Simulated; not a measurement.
# Bi2Cd2I2Se4, r2SCAN: a self-consistent calculation at fixed positions

Program: an electronic-structure code (development build), plane waves with its own PAW datasets. The cell is strained, with displaced atoms. It was generated, and needn't be a real material.

## Input

Lengths are in Å, energies in eV and positions fractional. Keys for the starting density, mixing and convergence are left out.

```yaml
crystal:
  lattice:
    - [0.07647, 4.205574, 0.054273]
    - [6.742242, -1.978203, -0.023513]
    - [0.15002, -0.129095, -10.409675]
  atoms:
    - { symbol: Bi, position: [0.286989, 0.550135, 0.3201] }
    - { symbol: Bi, position: [0.740827, 0.447913, 0.687968] }
    - { symbol: Cd, position: [0.080723, 0.991015, 0.511619] }
    - { symbol: Cd, position: [0.069402, 0.004065, 0.01418] }
    - { symbol: I, position: [0.415468, 0.741588, 0.902368] }
    - { symbol: I, position: [0.621685, 0.264484, 0.06037] }
    - { symbol: Se, position: [0.898037, 0.827078, 0.254617] }
    - { symbol: Se, position: [0.122905, 0.157567, 0.750166] }
    - { symbol: Se, position: [0.301147, 0.669415, 0.559279] }
    - { symbol: Se, position: [0.651857, 0.295287, 0.436958] }
kpoints:
  mp_grid: { grid: [5, 3, 2], shift: [0.5, 0.0, 0.5] }
magnetization:
  spin_polarized: false
scf:
  occupations: { method: cold, width: 0.1355 }
  lower_state_search: "off"
hamiltonian:
  pseudopotentials: { kind: paw }
  xc: r2scan
basis:
  ecutwfc: 500
```

## Result

- Free energy: -78331.8630 eV per cell, -7833.1863 eV per atom (its zero depends on the PAW datasets)
- Energy extrapolated to zero smearing: -78331.8630 eV per cell
- Valence electrons: 168
- k-points at the start of the run: 15
- Spin: not polarised

Electrons near each atom are the smooth valence density's integral over a sphere (radii in Å: Bi 1.40, Cd 1.40, I 1.40, Se 1.40). The spheres may overlap, only waves up to 11 Å⁻¹ are summed, and the values aren't ionic charges.

| Atom | Electrons |
|---|---|
| Bi 1 | 12.68 |
| Bi 2 | 12.62 |
| Cd 3 | 18.54 |
| Cd 4 | 18.67 |
| I 5 | 15.12 |
| I 6 | 15.17 |
| Se 7 | 14.97 |
| Se 8 | 14.96 |
| Se 9 | 15.12 |
| Se 10 | 15.01 |

Long-wave Fourier components of the smooth valence density, as its integral over the cell times exp(-iG·r), in electrons:

| h k l | d, Å | Re | Im |
|---|---|---|---|
| 0 0 1 | 10.407 | -12.1 | 2.97 |
| 0 1 0 | 6.776 | 13.6 | -0.10 |
| 0 1 1 | 5.717 | 25.2 | -2.64 |
| 0 1 -1 | 5.641 | 9.31 | -2.24 |
| 0 0 2 | 5.204 | 25.2 | 0.17 |
| 0 1 2 | 4.157 | 13.5 | -8.74 |
| 0 1 -2 | 4.098 | 32.3 | -1.44 |
| 1 0 0 | 4.056 | 13.2 | -14.7 |
| 1 -1 0 | 3.973 | 17.9 | -16.2 |
| 1 0 -1 | 3.806 | -18.5 | 6.76 |
| 1 0 1 | 3.754 | 8.51 | 4.20 |
| 1 -1 -1 | 3.747 | 12.9 | 3.65 |
| 1 -1 1 | 3.677 | -2.03 | 0.65 |
| 0 0 3 | 3.469 | 9.94 | -1.68 |

This state isn't known to be the ground state.
